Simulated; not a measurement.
# Mo2As4, PBE: a self-consistent calculation at fixed positions

Program: an electronic-structure code (development build), plane waves with its own PAW datasets. The cell is a slab in vacuum. It was generated, and needn't be a real material.

## Input

Lengths are in Å, energies in eV and positions fractional. Keys for the starting density, mixing and convergence are left out.

```yaml
crystal:
  lattice:
    - [5.100498, 0.0, 0.0]
    - [-1.42191, 6.821526, 0.0]
    - [0.0, 0.0, 16.50247615]
  atoms:
    - { symbol: Mo, position: [0.291196, 0.746683, 0.51105067] }
    - { symbol: Mo, position: [0.429875, 0.386937, 0.57200789] }
    - { symbol: As, position: [0.071714, 0.054444, 0.57392677] }
    - { symbol: As, position: [0.644484, 0.081613, 0.51638957] }
    - { symbol: As, position: [0.745435, 0.634463, 0.46154778] }
    - { symbol: As, position: [0.173506, 0.401624, 0.42607324] }
kpoints:
  mp_grid: { grid: [4, 3, 1], shift: [0.0, 0.0, 0.0] }
magnetization:
  spin_polarized: false
scf:
  occupations: { method: fermi_dirac }
hamiltonian:
  pseudopotentials: { kind: paw }
  xc: pbe
basis:
  ecutwfc: 420
efield:
  axis: 3
  dipole_correction: true
```

## Result

- Free energy: -29330.2006 eV per cell, -4888.3668 eV per atom (its zero depends on the PAW datasets)
- Energy extrapolated to zero smearing: -29330.0658 eV per cell
- Valence electrons: 88
- k-points at the start of the run: 7
- Spin: not polarised

Electrons near each atom are the smooth valence density's integral over a sphere (radii in Å: Mo 1.40, As 1.40). The spheres may overlap, only waves up to 11 Å⁻¹ are summed, and the values aren't ionic charges.

| Atom | Electrons |
|---|---|
| Mo 1 | 12.33 |
| Mo 2 | 12.31 |
| As 3 | 13.95 |
| As 4 | 13.96 |
| As 5 | 13.81 |
| As 6 | 13.68 |

Long-wave Fourier components of the smooth valence density, as its integral over the cell times exp(-iG·r), in electrons:

| h k l | d, Å | Re | Im |
|---|---|---|---|
| 0 0 1 | 16.503 | -81.3 | 4.88 |
| 0 0 2 | 8.251 | 63.7 | -8.12 |
| 0 1 0 | 6.822 | -4.86 | -4.64 |
| 0 1 1 | 6.304 | 8.01 | 12.9 |
| 0 1 -1 | 6.304 | -0.28 | -7.19 |
| 0 0 3 | 5.501 | -40.6 | 8.95 |
| 0 1 2 | 5.258 | -8.63 | -15.9 |
| 0 1 -2 | 5.258 | 6.19 | 19.6 |
| 1 0 0 | 4.993 | -3.61 | -9.39 |
| 1 0 1 | 4.779 | 6.53 | 4.76 |
| 1 0 -1 | 4.779 | 2.08 | 9.93 |
| 1 -1 0 | 4.489 | 12.0 | 7.87 |
| 1 -1 1 | 4.332 | -4.73 | -2.21 |
| 1 -1 -1 | 4.332 | -13.7 | -11.9 |

This state isn't known to be the ground state.
